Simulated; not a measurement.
# CuKPr2O2, PBE with spin-orbit coupling: a self-consistent calculation at fixed positions

Program: an electronic-structure code (development build), plane waves with its own PAW datasets. The cell is a known structure type with other elements put in, at an estimated volume. It was generated, and needn't be a real material.

## Input

Lengths are in Å, energies in eV and positions fractional. Keys for the starting density, mixing and convergence are left out.

```yaml
crystal:
  lattice:
    - [0.0, 4.623128, 0.0]
    - [4.623128, 0.0, 0.0]
    - [2.311564, 2.311564, -5.818175]
  atoms:
    - { symbol: Cu, position: [0.0, 0.0, 0.0], spin: 1, spin_axis: [0.0, 1.0, 0.0] }
    - { symbol: K, position: [0.581, 0.581, 0.838] }
    - { symbol: Pr, position: [0.266, 0.766, 0.468], spin: 2, spin_axis: [0.0, 1.0, 0.0] }
    - { symbol: Pr, position: [0.766, 0.266, 0.468], spin: 2, spin_axis: [0.0, 1.0, 0.0] }
    - { symbol: O, position: [0.833, 0.833, 0.334] }
    - { symbol: O, position: [0.159, 0.159, 0.682] }
kpoints:
  mp_grid: { grid: [4, 4, 3], shift: [0.5, 0.5, 0.5] }
magnetization:
  noncollinear: true
  spin_orbit: true
scf:
  occupations: { method: cold, width: 0.0371 }
hamiltonian:
  pseudopotentials: { kind: paw_fr }
  xc: pbe
basis:
  ecutwfc: 420
```

## Result

- Free energy: -23181.6305 eV per cell, -3863.6051 eV per atom (its zero depends on the PAW datasets)
- Energy extrapolated to zero smearing: -23181.6307 eV per cell
- Valence electrons: 66
- k-points at the start of the run: 48
- Spin: spinor wavefunctions
- Total spin moment of the cell: about (-0.5, -1.3, -5.1) μB

Electrons near each atom are the smooth valence density's integral over a sphere (radii in Å: Cu 1.40, K 1.40, Pr 1.40, O 0.95). The spheres may overlap, only waves up to 11 Å⁻¹ are summed, and the values aren't ionic charges. The spin moments are the program's own, under a smooth weight round each atom that overlaps its neighbours', so an atom can show some of a neighbour's spin and they needn't add up to the total.

| Atom | Electrons | Spin moment (x, y, z), μB |
|---|---|---|
| Cu 1 | 18.76 | 0.00, 0.01, 0.01 |
| K 2 | 7.92 | -0.01, -0.01, -0.05 |
| Pr 3 | 10.64 | -0.20, -0.52, -2.06 |
| Pr 4 | 10.64 | -0.22, -0.51, -2.06 |
| O 5 | 5.68 | 0.00, -0.01, -0.04 |
| O 6 | 5.62 | 0.00, 0.00, -0.01 |

Long-wave Fourier components of the smooth valence density, as its integral over the cell times exp(-iG·r), in electrons:

| h k l | d, Å | Re | Im |
|---|---|---|---|
| 0 0 1 | 5.818 | -3.48 | 2.43 |
| 0 1 0 | 4.296 | 16.3 | 3.22 |
| 0 1 1 | 4.296 | 16.2 | -3.23 |
| 1 0 0 | 4.296 | 16.3 | 3.22 |
| 1 0 1 | 4.296 | 16.2 | -3.23 |
| 1 1 1 | 3.269 | 17.2 | 0.01 |
| 1 -1 0 | 3.269 | 17.2 | 0.00 |
| 0 1 2 | 2.971 | 5.40 | -4.18 |
| 0 1 -1 | 2.971 | 5.38 | 4.19 |
| 1 0 2 | 2.971 | 5.40 | -4.18 |
| 1 0 -1 | 2.971 | 5.38 | 4.20 |
| 0 0 2 | 2.909 | 17.6 | 9.07 |
| 1 1 0 | 2.850 | 23.0 | -6.33 |
| 1 1 2 | 2.850 | 23.0 | 6.31 |

This state isn't known to be the ground state. An open f shell has many self-consistent states, and a run often ends in a higher one.
